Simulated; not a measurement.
# Ge4Te4Zr3CaBi2, PBE: a self-consistent calculation at fixed positions

Program: an electronic-structure code (development build), plane waves with its own PAW datasets. The cell is a stack of two films. It was generated, and needn't be a real material.

## Input

Lengths are in Å, energies in eV and positions fractional. Keys for the starting density, mixing and convergence are left out.

```yaml
crystal:
  lattice:
    - [5.401596, 0.022138, 0.119598]
    - [0.031663, 7.66836, -0.011663]
    - [0.202464, -0.013804, 8.715215]
  atoms:
    - { symbol: Ge, position: [0.623557, 0.792752, 0.353992] }
    - { symbol: Ge, position: [0.132865, 0.15085, 0.127769] }
    - { symbol: Ge, position: [0.484815, 0.293535, 0.353822] }
    - { symbol: Ge, position: [0.984999, 0.659567, 0.112433] }
    - { symbol: Te, position: [0.186179, 0.90114, 0.355433] }
    - { symbol: Te, position: [0.696701, 0.044173, 0.110921] }
    - { symbol: Te, position: [0.933677, 0.400224, 0.353412] }
    - { symbol: Te, position: [0.429215, 0.548465, 0.120859] }
    - { symbol: Zr, position: [0.157815, 0.504185, 0.735859] }
    - { symbol: Zr, position: [0.665727, 0.235294, 0.588024] }
    - { symbol: Zr, position: [0.668968, 0.374364, 0.878856] }
    - { symbol: Ca, position: [0.661438, 0.869187, 0.882027] }
    - { symbol: Bi, position: [0.168373, 0.120762, 0.732569] }
    - { symbol: Bi, position: [0.666197, 0.612799, 0.584796] }
kpoints:
  mp_grid: { grid: [4, 3, 2], shift: [0.0, 0.5, 0.5] }
magnetization:
  spin_polarized: false
scf:
  occupations: { method: fermi_dirac }
  lower_state_search: "off"
hamiltonian:
  pseudopotentials: { kind: paw }
  xc: pbe
basis:
  ecutwfc: 420
```

## Result

- Free energy: -84256.2750 eV per cell, -6018.3054 eV per atom (its zero depends on the PAW datasets)
- Energy extrapolated to zero smearing: -84256.1211 eV per cell
- Valence electrons: 196
- k-points at the start of the run: 12
- Spin: not polarised

Electrons near each atom are the smooth valence density's integral over a sphere (radii in Å: Ge 1.40, Te 1.40, Zr 1.40, Ca 1.40, Bi 1.40). The spheres may overlap, only waves up to 11 Å⁻¹ are summed, and the values aren't ionic charges.

| Atom | Electrons |
|---|---|
| Ge 1 | 13.06 |
| Ge 2 | 12.84 |
| Ge 3 | 13.12 |
| Ge 4 | 12.81 |
| Te 5 | 14.16 |
| Te 6 | 14.40 |
| Te 7 | 14.27 |
| Te 8 | 14.26 |
| Zr 9 | 9.91 |
| Zr 10 | 10.38 |
| Zr 11 | 10.08 |
| Ca 12 | 8.68 |
| Bi 13 | 12.91 |
| Bi 14 | 13.12 |

Long-wave Fourier components of the smooth valence density, as its integral over the cell times exp(-iG·r), in electrons:

| h k l | d, Å | Re | Im |
|---|---|---|---|
| 0 0 1 | 8.709 | -1.73 | -31.6 |
| 0 1 0 | 7.668 | -10.7 | -11.1 |
| 0 1 -1 | 5.765 | -2.98 | 8.89 |
| 0 1 1 | 5.745 | 16.6 | -3.55 |
| 1 0 0 | 5.397 | -8.10 | 14.6 |
| 1 0 1 | 4.684 | 4.28 | -3.58 |
| 1 0 -1 | 4.497 | 9.39 | -2.64 |
| 1 1 0 | 4.431 | -3.01 | -9.76 |
| 1 -1 0 | 4.396 | 11.3 | -5.36 |
| 0 0 2 | 4.354 | -16.7 | -6.38 |
| 1 1 1 | 4.007 | 4.81 | 18.5 |
| 1 -1 1 | 3.987 | 3.71 | 20.9 |
| 1 1 -1 | 3.894 | -4.45 | 21.9 |
| 1 -1 -1 | 3.865 | 4.98 | 13.5 |

This state isn't known to be the ground state.
